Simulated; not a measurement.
# Sr2HMoO6, r2SCAN +U: a self-consistent calculation at fixed positions

Program: an electronic-structure code (development build), plane waves with its own PAW datasets. The cell is a known structure type with other elements put in, then strained and with its atoms displaced. It was generated, and needn't be a real material.

## Input

Lengths are in Å, energies in eV and positions fractional. Keys for the starting density, mixing and convergence are left out.

```yaml
crystal:
  lattice:
    - [0.008031, 5.63343, -0.003911]
    - [5.640546, 0.008031, 0.008781]
    - [2.818012, 2.823526, -3.775999]
  atoms:
    - { symbol: Sr, position: [0.726249, 0.234076, 0.520294] }
    - { symbol: Sr, position: [0.249568, 0.806782, 0.438055] }
    - { symbol: H, position: [0.969493, 0.972024, 0.088332] }
    - { symbol: Mo, position: [0.498047, 0.45876, 0.058417] }
    - { symbol: O, position: [0.255355, 0.283605, 0.435341] }
    - { symbol: O, position: [0.770342, 0.771695, 0.46735] }
    - { symbol: O, position: [0.239018, 0.202828, 0.022926] }
    - { symbol: O, position: [0.228371, 0.67967, 0.069368] }
    - { symbol: O, position: [0.702663, 0.741236, 0.00798] }
    - { symbol: O, position: [0.727669, 0.229881, 0.055581] }
kpoints:
  mp_grid: { grid: [4, 4, 5], shift: [0.0, 0.5, 0.0] }
magnetization:
  spin_polarized: true
scf:
  occupations: { method: fermi_dirac }
hamiltonian:
  pseudopotentials: { kind: paw }
  xc: r2scan
  hubbard:
    projectors: atomic
    sites: [{ species: Mo, l: d, u_eff: 2.05 }]
    double_counting: amf
basis:
  ecutwfc: 500
```

## Result

- Free energy: -15505.3636 eV per cell, -1550.5364 eV per atom (its zero depends on the PAW datasets)
- Energy extrapolated to zero smearing: -15505.3186 eV per cell
- Valence electrons: 71
- k-points at the start of the run: 40
- Spin: collinear
- Total spin moment of the cell: about 1.0 μB

Electrons near each atom are the smooth valence density's integral over a sphere (radii in Å: Sr 1.40, H 0.66, Mo 1.40, O 0.95). The spheres may overlap, only waves up to 11 Å⁻¹ are summed, and the values aren't ionic charges. The spin moments are the program's own, from other spheres that don't overlap.

| Atom | Electrons | Spin moment, μB |
|---|---|---|
| Sr 1 | 8.04 | 0.00 |
| Sr 2 | 8.16 | 0.00 |
| H 3 | 0.41 | -0.01 |
| Mo 4 | 15.49 | -0.01 |
| O 5 | 6.33 | 0.01 |
| O 6 | 5.56 | 0.28 |
| O 7 | 5.63 | 0.24 |
| O 8 | 5.68 | 0.29 |
| O 9 | 5.80 | 0.02 |
| O 10 | 5.78 | 0.04 |

Eigenvalues of the Hubbard occupation matrices (spin up; spin down):

- Mo 4 4d: 0.57 0.59 0.60 0.67 0.70; 0.59 0.60 0.61 0.67 0.71

Long-wave Fourier components of the smooth valence density, as its integral over the cell times exp(-iG·r), in electrons:

| h k l | d, Å | Re | Im |
|---|---|---|---|
| 0 1 0 | 4.527 | -6.86 | -2.91 |
| 1 0 1 | 4.520 | -15.0 | 2.27 |
| 1 0 0 | 4.513 | -11.2 | -0.32 |
| 0 1 1 | 4.513 | -10.2 | 0.82 |
| 1 1 1 | 3.992 | 8.24 | -3.85 |
| 1 -1 0 | 3.980 | 8.00 | -2.28 |
| 0 0 1 | 3.778 | 7.84 | -13.0 |
| 0 2 1 | 2.820 | 7.79 | -4.06 |
| 2 0 1 | 2.817 | 6.89 | -0.13 |
| 1 1 0 | 2.746 | 6.39 | 4.19 |
| 1 -1 1 | 2.745 | 6.43 | -1.39 |
| 1 1 2 | 2.742 | 6.27 | -9.02 |
| 1 -1 -1 | 2.736 | 7.22 | 2.25 |
| 1 2 1 | 2.396 | -9.13 | -1.88 |

This state isn't known to be the ground state.
